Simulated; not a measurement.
# B3LiCa4N6, PBE: a self-consistent calculation at fixed positions

Program: an electronic-structure code (development build), plane waves with its own PAW datasets. The cell is strained, with displaced atoms. It was generated, and needn't be a real material.

## Input

Lengths are in Å, energies in eV and positions fractional. Keys for the starting density, mixing and convergence are left out.

```yaml
crystal:
  lattice:
    - [-3.499346, 3.526499, 3.602263]
    - [3.538339, -3.47379, 3.588547]
    - [3.481287, 3.45573, -3.549553]
  atoms:
    - { symbol: B, position: [0.011786, 0.505707, 0.50474] }
    - { symbol: B, position: [0.512039, 0.005218, 0.505337] }
    - { symbol: B, position: [0.503004, 0.504575, 0.002846] }
    - { symbol: Li, position: [0.000904, 0.006836, 0.004698] }
    - { symbol: Ca, position: [0.500629, 0.506247, 0.499215] }
    - { symbol: Ca, position: [0.505212, 0.003563, 0.000786] }
    - { symbol: Ca, position: [0.001867, 0.000352, 0.499778] }
    - { symbol: Ca, position: [0.980993, 0.49512, 0.996484] }
    - { symbol: "N", position: [0.008343, 0.324971, 0.314018] }
    - { symbol: "N", position: [0.305406, 0.00192, 0.309964] }
    - { symbol: "N", position: [0.002054, 0.693499, 0.691991] }
    - { symbol: "N", position: [0.679436, 0.00568, 0.678174] }
    - { symbol: "N", position: [0.314269, 0.309319, 0.994803] }
    - { symbol: "N", position: [0.688852, 0.681148, 0.982502] }
kpoints:
  mp_grid: { grid: [4, 4, 4], shift: [0.0, 0.5, 0.5] }
magnetization:
  spin_polarized: false
scf:
  occupations: { method: fermi_dirac }
  lower_state_search: "off"
hamiltonian:
  pseudopotentials: { kind: paw }
  xc: pbe
basis:
  ecutwfc: 420
```

## Result

- Free energy: -10258.8583 eV per cell, -732.7756 eV per atom (its zero depends on the PAW datasets)
- Energy extrapolated to zero smearing: -10258.8583 eV per cell
- Valence electrons: 82
- k-points at the start of the run: 32
- Spin: not polarised

Electrons near each atom are the smooth valence density's integral over a sphere (radii in Å: B 1.15, Li 1.40, Ca 1.40, N 1.02). The spheres may overlap, only waves up to 11 Å⁻¹ are summed, and the values aren't ionic charges.

| Atom | Electrons |
|---|---|
| B 1 | 4.61 |
| B 2 | 4.92 |
| B 3 | 4.28 |
| Li 4 | 3.22 |
| Ca 5 | 8.55 |
| Ca 6 | 8.52 |
| Ca 7 | 8.54 |
| Ca 8 | 8.56 |
| N 9 | 5.18 |
| N 10 | 5.04 |
| N 11 | 5.09 |
| N 12 | 5.33 |
| N 13 | 5.09 |
| N 14 | 5.08 |

Long-wave Fourier components of the smooth valence density, as its integral over the cell times exp(-iG·r), in electrons:

| h k l | d, Å | Re | Im |
|---|---|---|---|
| 0 1 0 | 5.051 | 2.23 | -0.27 |
| 1 0 0 | 5.046 | 2.38 | 0.67 |
| 1 0 -1 | 4.995 | 3.05 | 1.46 |
| 0 1 -1 | 4.972 | 2.41 | -0.50 |
| 1 -1 0 | 4.963 | 2.34 | -0.88 |
| 0 0 1 | 4.937 | 2.30 | 0.67 |
| 1 1 -1 | 3.595 | -8.54 | -0.82 |
| 1 -1 -1 | 3.510 | -8.49 | -1.21 |
| 1 -1 1 | 3.491 | -8.16 | -1.31 |
| 1 1 0 | 2.932 | -9.81 | -0.57 |
| 2 0 -1 | 2.915 | -9.55 | 1.84 |
| 0 2 -1 | 2.908 | -10.3 | 0.96 |
| 0 1 1 | 2.887 | -9.85 | -0.59 |
| 1 -2 0 | 2.883 | -9.69 | -0.51 |

This state isn't known to be the ground state.
